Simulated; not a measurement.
# U2Br6, PBEsol: a self-consistent calculation at fixed positions

Program: an electronic-structure code (development build), plane waves with its own PAW datasets. The cell is a known structure type with other elements put in, at an estimated volume. It was generated, and needn't be a real material.

## Input

Lengths are in Å, energies in eV and positions fractional. Keys for the starting density, mixing and convergence are left out.

```yaml
crystal:
  lattice:
    - [7.8891427, 0.0, 0.0]
    - [-3.94457185, 6.8322003, 0.0]
    - [0.0, 0.0, 4.55237162]
  atoms:
    - { symbol: U, position: [0.3333, 0.6667, 0.25] }
    - { symbol: U, position: [0.6666, 0.3333, 0.75] }
    - { symbol: Br, position: [0.375, 0.292, 0.25] }
    - { symbol: Br, position: [0.083, 0.375, 0.75] }
    - { symbol: Br, position: [0.708, 0.083, 0.25] }
    - { symbol: Br, position: [0.625, 0.708, 0.75] }
    - { symbol: Br, position: [0.917, 0.625, 0.25] }
    - { symbol: Br, position: [0.292, 0.917, 0.75] }
kpoints:
  mp_grid: { grid: [3, 3, 4], shift: [0.0, 0.0, 0.5] }
magnetization:
  spin_polarized: false
scf:
  occupations: { method: fermi_dirac }
  lower_state_search: "off"
hamiltonian:
  pseudopotentials: { kind: paw }
  xc: pbesol
basis:
  ecutwfc: 420
```

## Result

- Free energy: -44238.7092 eV per cell, -5529.8386 eV per atom (its zero depends on the PAW datasets)
- Energy extrapolated to zero smearing: -44238.1104 eV per cell
- Valence electrons: 70
- k-points at the start of the run: 10
- Spin: not polarised

Electrons near each atom are the smooth valence density's integral over a sphere (radii in Å: U 1.40, Br 1.40). The spheres may overlap, only waves up to 11 Å⁻¹ are summed, and the values aren't ionic charges.

| Atom | Electrons |
|---|---|
| U 1 | 10.77 |
| U 2 | 10.77 |
| Br 3 | 6.08 |
| Br 4 | 6.08 |
| Br 5 | 6.08 |
| Br 6 | 6.08 |
| Br 7 | 6.08 |
| Br 8 | 6.08 |

Long-wave Fourier components of the smooth valence density, as the integral over the cell of the density times exp(-iG·r), in electrons:

| h k l | d, Å | Re | Im |
|---|---|---|---|
| 0 1 0 | 6.832 | -12.4 | 0.00 |
| 1 -1 0 | 6.832 | -12.4 | 0.00 |
| 1 0 0 | 6.832 | -12.4 | 0.00 |
| 1 -2 0 | 3.945 | 5.56 | 0.00 |
| 1 1 0 | 3.945 | 5.56 | 0.01 |
| 2 -1 0 | 3.945 | 5.56 | 0.01 |
| 0 1 1 | 3.788 | 6.84 | 0.00 |
| 0 1 -1 | 3.788 | -6.84 | 0.00 |
| 1 -1 1 | 3.788 | 6.84 | 0.00 |
| 1 -1 -1 | 3.788 | -6.84 | 0.00 |
| 1 0 1 | 3.788 | -6.84 | 0.00 |
| 1 0 -1 | 3.788 | 6.84 | 0.00 |
| 0 2 0 | 3.416 | -9.06 | 0.00 |
| 2 -2 0 | 3.416 | -9.05 | 0.00 |

This state isn't known to be the ground state.
